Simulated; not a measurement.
# I6Cu2Pb2, PBE with spin-orbit coupling: a self-consistent calculation at fixed positions

Program: an electronic-structure code (development build), plane waves with its own PAW datasets. The cell is a known structure type with other elements put in, at an estimated volume. It was generated, and needn't be a real material.

## Input

Lengths are in Å, energies in eV and positions fractional. Keys for the starting density, mixing and convergence are left out.

```yaml
crystal:
  lattice:
    - [4.455158, 0.0, 0.0]
    - [2.227579, -7.169192, 0.0]
    - [0.0, 0.0, -11.42158]
  atoms:
    - { symbol: I, position: [0.9224, 0.1552, 0.75] }
    - { symbol: I, position: [0.0776, 0.8448, 0.25] }
    - { symbol: Cu, position: [0.2489, 0.5022, 0.75] }
    - { symbol: Cu, position: [0.7511, 0.4978, 0.25] }
    - { symbol: I, position: [0.6436, 0.7128, 0.9435] }
    - { symbol: I, position: [0.3564, 0.2872, 0.4435] }
    - { symbol: I, position: [0.3564, 0.2872, 0.0565] }
    - { symbol: I, position: [0.6436, 0.7128, 0.5565] }
    - { symbol: Pb, position: [0.0, 0.0, 0.0] }
    - { symbol: Pb, position: [0.0, 0.0, 0.5] }
kpoints:
  mp_grid: { grid: [4, 3, 2], shift: [0.0, 0.5, 0.0] }
magnetization:
  noncollinear: true
  spin_orbit: true
scf:
  occupations: { method: fermi_dirac, width: 0.0133 }
hamiltonian:
  pseudopotentials: { kind: paw_fr }
  xc: pbe
total_charge: 2
basis:
  ecutwfc: 420
```

## Result

- Free energy: -82248.8194 eV per cell, -8224.8819 eV per atom (its zero depends on the PAW datasets)
- Energy extrapolated to zero smearing: -82248.8160 eV per cell
- Valence electrons: 166
- k-points at the start of the run: 14
- Spin: spinor wavefunctions, with every site's spin moment under 0.01 μB

Electrons near each atom are the smooth valence density's integral over a sphere (radii in Å: I 1.40, Cu 1.40, Pb 1.40). The spheres may overlap, only waves up to 11 Å⁻¹ are summed, and the values aren't ionic charges.

| Atom | Electrons |
|---|---|
| I 1 | 14.96 |
| I 2 | 14.96 |
| Cu 3 | 17.69 |
| Cu 4 | 17.69 |
| I 5 | 14.95 |
| I 6 | 14.95 |
| I 7 | 14.95 |
| I 8 | 14.95 |
| Pb 9 | 11.83 |
| Pb 10 | 11.83 |

Long-wave Fourier components of the smooth valence density, as its integral over the cell times exp(-iG·r), in electrons:

| h k l | d, Å | Re | Im |
|---|---|---|---|
| 0 1 0 | 7.169 | -8.45 | 0.00 |
| 0 1 1 | 6.072 | 3.98 | 0.00 |
| 0 1 -1 | 6.072 | -3.98 | 0.00 |
| 0 0 2 | 5.711 | 2.71 | 0.00 |
| 0 1 2 | 4.467 | 29.2 | 0.00 |
| 0 1 -2 | 4.467 | 29.2 | 0.00 |
| 1 0 0 | 4.255 | 10.5 | 0.00 |
| 1 1 0 | 4.255 | 10.5 | 0.00 |
| 1 0 1 | 3.987 | 7.02 | 0.00 |
| 1 0 -1 | 3.987 | -7.02 | 0.00 |
| 1 1 1 | 3.987 | -7.01 | 0.00 |
| 1 1 -1 | 3.987 | 7.01 | 0.00 |
| 0 2 0 | 3.585 | -1.41 | 0.00 |
| 0 2 1 | 3.420 | 28.5 | 0.00 |

This state isn't known to be the ground state.
